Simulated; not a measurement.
# PbVHo, PBE: a self-consistent calculation at fixed positions

Program: an electronic-structure code (development build), plane waves with its own PAW datasets. The cell is a known structure type with other elements put in, then strained and with its atoms displaced. It was generated, and needn't be a real material.

## Input

Lengths are in Å, energies in eV and positions fractional. Keys for the starting density, mixing and convergence are left out.

```yaml
crystal:
  lattice:
    - [-0.029082, 3.287526, 3.335182]
    - [3.29057, -0.026873, 3.332974]
    - [3.300968, 3.295716, -0.037271]
  atoms:
    - { symbol: Pb, position: [0.970555, 0.022273, 0.040199] }
    - { symbol: V, position: [0.294366, 0.196203, 0.220898] }
    - { symbol: Ho, position: [0.499191, 0.455512, 0.514585] }
kpoints:
  mp_grid: { grid: [5, 5, 5], shift: [0.5, 0.5, 0.5] }
magnetization:
  spin_polarized: false
scf:
  occupations: { method: fermi_dirac }
  lower_state_search: "off"
hamiltonian:
  pseudopotentials: { kind: paw }
  xc: pbe
basis:
  ecutwfc: 420
```

## Result

- Free energy: -26134.0002 eV per cell, -8711.3334 eV per atom (its zero depends on the PAW datasets)
- Energy extrapolated to zero smearing: -26133.6984 eV per cell
- Valence electrons: 48
- k-points at the start of the run: 63
- Spin: not polarised

Electrons near each atom are the smooth valence density's integral over a sphere (radii in Å: Pb 1.40, V 1.40, Ho 1.40). The spheres may overlap, only waves up to 11 Å⁻¹ are summed, and the values aren't ionic charges.

| Atom | Electrons |
|---|---|
| Pb 1 | 12.30 |
| V 2 | 12.20 |
| Ho 3 | 19.11 |

Long-wave Fourier components of the smooth valence density, as its integral over the cell times exp(-iG·r), in electrons:

| h k l | d, Å | Re | Im |
|---|---|---|---|
| 0 0 1 | 3.858 | -4.74 | -10.5 |
| 1 0 0 | 3.845 | -9.20 | -7.70 |
| 0 1 0 | 3.842 | -2.54 | -14.8 |
| 1 1 1 | 3.801 | -8.56 | 4.46 |
| 1 1 0 | 3.352 | 13.3 | 3.94 |
| 0 1 1 | 3.310 | 14.1 | -4.93 |
| 1 0 1 | 3.305 | 13.7 | -0.95 |
| 1 0 -1 | 2.369 | 22.4 | 0.39 |
| 0 1 -1 | 2.366 | 22.8 | 5.77 |
| 1 -1 0 | 2.345 | 21.5 | -5.22 |
| 1 2 1 | 2.341 | 20.7 | 6.94 |
| 2 1 1 | 2.341 | 23.1 | 1.83 |
| 1 1 2 | 2.332 | 22.0 | 1.49 |
| 1 1 -1 | 2.028 | -5.54 | -7.97 |

This state isn't known to be the ground state.
